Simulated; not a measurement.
# Sc2Si4, LDA: a self-consistent calculation at fixed positions

Program: an electronic-structure code (development build), plane waves with its own PAW datasets. The cell is strained, with displaced atoms. It was generated, and needn't be a real material.

## Input

Lengths are in Å, energies in eV and positions fractional. Keys for the starting density, mixing and convergence are left out.

```yaml
crystal:
  lattice:
    - [1.788829, 3.281732, -3.901253]
    - [-1.866713, 3.229409, -0.079683]
    - [2.015012, 3.217739, 3.955795]
  atoms:
    - { symbol: Sc, position: [0.977733, 0.006744, 0.954952] }
    - { symbol: Sc, position: [0.494212, 0.960192, 0.442112] }
    - { symbol: Si, position: [0.412735, 0.354994, 0.966392] }
    - { symbol: Si, position: [0.863552, 0.365876, 0.387243] }
    - { symbol: Si, position: [0.109216, 0.653193, 0.602044] }
    - { symbol: Si, position: [0.600643, 0.706335, 0.07162] }
kpoints:
  mp_grid: { grid: [4, 6, 4], shift: [0.0, 0.5, 0.0] }
magnetization:
  spin_polarized: false
scf:
  occupations: { method: cold, width: 0.0293 }
  lower_state_search: "off"
hamiltonian:
  pseudopotentials: { kind: paw }
  xc: lda
basis:
  ecutwfc: 420
```

## Result

- Free energy: -6612.6074 eV per cell, -1102.1012 eV per atom (its zero depends on the PAW datasets)
- Energy extrapolated to zero smearing: -6612.6070 eV per cell
- Valence electrons: 38
- k-points at the start of the run: 48
- Spin: not polarised

Electrons near each atom are the smooth valence density's integral over a sphere (radii in Å: Sc 1.40, Si 1.40). The spheres may overlap, only waves up to 11 Å⁻¹ are summed, and the values aren't ionic charges.

| Atom | Electrons |
|---|---|
| Sc 1 | 9.73 |
| Sc 2 | 9.87 |
| Si 3 | 4.19 |
| Si 4 | 4.05 |
| Si 5 | 3.72 |
| Si 6 | 4.47 |

Long-wave Fourier components of the smooth valence density, as its integral over the cell times exp(-iG·r), in electrons:

| h k l | d, Å | Re | Im |
|---|---|---|---|
| 0 0 1 | 5.130 | 1.09 | -1.47 |
| 1 0 0 | 4.926 | -0.76 | 1.43 |
| 1 0 -1 | 3.923 | 7.32 | -4.16 |
| 1 1 0 | 3.424 | 0.20 | -1.23 |
| 0 1 1 | 3.312 | 0.68 | -2.21 |
| 1 0 1 | 3.271 | 10.5 | 5.81 |
| 1 1 1 | 3.239 | 8.54 | 7.05 |
| 0 1 0 | 3.238 | 10.4 | 1.79 |
| 1 1 -1 | 2.571 | 11.9 | -1.52 |
| 0 0 2 | 2.565 | 9.91 | 6.35 |
| 2 1 0 | 2.519 | 12.1 | 2.83 |
| 0 1 2 | 2.478 | 8.30 | 6.92 |
| 1 0 -2 | 2.464 | 0.53 | 0.91 |
| 2 0 0 | 2.463 | 10.6 | 1.75 |

This state isn't known to be the ground state.
